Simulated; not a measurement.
# C2H6, r2SCAN: a self-consistent calculation at fixed positions

Program: an electronic-structure code (development build), plane waves with its own PAW datasets. The system is an isolated atom, molecule or cluster in a periodic box.

## Input

Lengths are in Å, energies in eV and positions fractional. Keys for the starting density, mixing and convergence are left out.

```yaml
crystal:
  lattice:
    - [11.785796, 0.0, 0.0]
    - [0.0, 11.993228, 0.0]
    - [0.0, 0.0, 11.932799]
  atoms:
    - { symbol: C, position: [0.480650587, 0.464842051, 0.448430377] }
    - { symbol: C, position: [0.528119752, 0.547753849, 0.528865008] }
    - { symbol: H, position: [0.46084437, 0.385367517, 0.495530516] }
    - { symbol: H, position: [0.392150041, 0.494720222, 0.421284622] }
    - { symbol: H, position: [0.532945411, 0.448019915, 0.387319071] }
    - { symbol: H, position: [0.546192524, 0.51047723, 0.612680929] }
    - { symbol: H, position: [0.607849959, 0.581170159, 0.494848535] }
    - { symbol: H, position: [0.476743577, 0.614632483, 0.544277743] }
kpoints:
  mp_grid: { grid: [1, 1, 1], shift: [0.0, 0.0, 0.0] }
magnetization:
  spin_polarized: false
scf:
  occupations: { method: fermi_dirac }
  lower_state_search: "off"
hamiltonian:
  pseudopotentials: { kind: paw }
  xc: r2scan
basis:
  ecutwfc: 500
```

## Result

- Free energy: -600.0243 eV per cell, -75.0030 eV per atom (its zero depends on the PAW datasets)
- Energy extrapolated to zero smearing: -600.0243 eV per cell
- Valence electrons: 14
- k-points at the start of the run: 1
- Spin: not polarised

Electrons near each atom are the smooth valence density's integral over a sphere (radii in Å: C 1.06, H 0.66). The spheres may overlap, only waves up to 11 Å⁻¹ are summed, and the values aren't ionic charges.

| Atom | Electrons |
|---|---|
| C 1 | 4.71 |
| C 2 | 4.73 |
| H 3 | 0.84 |
| H 4 | 0.82 |
| H 5 | 1.04 |
| H 6 | 0.85 |
| H 7 | 0.88 |
| H 8 | 0.98 |

Long-wave Fourier components of the smooth valence density, as its integral over the cell times exp(-iG·r), in electrons:

| h k l | d, Å | Re | Im |
|---|---|---|---|
| 0 1 0 | 11.993 | -12.7 | 0.49 |
| 0 0 1 | 11.933 | -12.7 | -0.79 |
| 1 0 0 | 11.786 | -13.0 | 0.31 |
| 0 1 1 | 8.459 | 10.5 | 0.25 |
| 0 1 -1 | 8.459 | 12.3 | -1.31 |
| 1 1 0 | 8.406 | 11.1 | -0.67 |
| 1 -1 0 | 8.406 | 12.3 | 0.11 |
| 1 0 1 | 8.385 | 11.2 | 0.40 |
| 1 0 -1 | 8.385 | 12.3 | -0.97 |
| 1 1 1 | 6.872 | -8.56 | 0.01 |
| 1 1 -1 | 6.872 | -11.4 | 1.38 |
| 1 -1 1 | 6.872 | -11.5 | -0.84 |
| 1 -1 -1 | 6.872 | -10.9 | 0.50 |
| 0 2 0 | 5.997 | 9.27 | -0.76 |

This state isn't known to be the ground state.
